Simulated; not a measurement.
# Zr2Al4C5, r2SCAN: a self-consistent calculation at fixed positions

Program: an electronic-structure code (development build), plane waves with its own PAW datasets. The cell is strained, with displaced atoms. It was generated, and needn't be a real material.

## Input

Lengths are in Å, energies in eV and positions fractional. Keys for the starting density, mixing and convergence are left out.

```yaml
crystal:
  lattice:
    - [3.352184, 0.07068, 0.005796]
    - [-1.614881, 2.883113, 0.022123]
    - [-1.631872, 1.056196, 13.90214]
  atoms:
    - { symbol: Zr, position: [0.658911, 0.387978, 0.885534] }
    - { symbol: Al, position: [0.192892, 0.819299, 0.533398] }
    - { symbol: Al, position: [0.341792, 0.713258, 0.062047] }
    - { symbol: C, position: [0.968735, 0.981809, 0.995102] }
    - { symbol: C, position: [0.256476, 0.76385, 0.790362] }
    - { symbol: Al, position: [0.05153, 0.888569, 0.216913] }
    - { symbol: Zr, position: [0.904276, 0.067921, 0.718544] }
    - { symbol: C, position: [0.513022, 0.407722, 0.601513] }
    - { symbol: C, position: [0.411966, 0.567985, 0.193196] }
    - { symbol: Al, position: [0.438005, 0.551269, 0.336456] }
    - { symbol: C, position: [0.201008, 0.910907, 0.379611] }
kpoints:
  mp_grid: { grid: [6, 6, 2], shift: [0.5, 0.0, 0.5] }
magnetization:
  spin_polarized: false
scf:
  occupations: { method: fermi_dirac }
  lower_state_search: "off"
hamiltonian:
  pseudopotentials: { kind: paw }
  xc: r2scan
basis:
  ecutwfc: 500
```

## Result

- Free energy: -11812.2994 eV per cell, -1073.8454 eV per atom (its zero depends on the PAW datasets)
- Energy extrapolated to zero smearing: -11812.2566 eV per cell
- Valence electrons: 56
- k-points at the start of the run: 36
- Spin: not polarised

Electrons near each atom are the smooth valence density's integral over a sphere (radii in Å: Zr 1.40, Al 1.40, C 1.06). The spheres may overlap, only waves up to 11 Å⁻¹ are summed, and the values aren't ionic charges.

| Atom | Electrons |
|---|---|
| Zr 1 | 10.23 |
| Al 2 | 2.32 |
| Al 3 | 2.86 |
| C 4 | 3.85 |
| C 5 | 4.12 |
| Al 6 | 3.05 |
| Zr 7 | 10.45 |
| C 8 | 3.75 |
| C 9 | 4.25 |
| Al 10 | 3.15 |
| C 11 | 3.93 |

Long-wave Fourier components of the smooth valence density, as the integral over the cell of the density times exp(-iG·r), in electrons:

| h k l | d, Å | Re | Im |
|---|---|---|---|
| 0 0 1 | 13.895 | 5.65 | 13.2 |
| 0 0 2 | 6.948 | -8.65 | 4.63 |
| 0 0 3 | 4.632 | 1.46 | 0.70 |
| 0 0 4 | 3.474 | -1.69 | 4.83 |
| 1 0 0 | 2.954 | -0.01 | 1.47 |
| 1 0 -1 | 2.925 | 7.10 | 1.33 |
| 0 1 0 | 2.906 | 1.23 | -1.12 |
| 0 1 1 | 2.895 | 3.02 | 1.30 |
| 1 0 1 | 2.855 | -7.42 | 6.62 |
| 1 -1 -1 | 2.848 | -0.37 | -1.03 |
| 1 -1 0 | 2.825 | 4.66 | -2.43 |
| 0 1 -1 | 2.796 | -7.59 | -2.88 |
| 0 0 5 | 2.779 | 1.51 | 3.59 |
| 1 0 -2 | 2.779 | -0.50 | 1.45 |

This state isn't known to be the ground state.
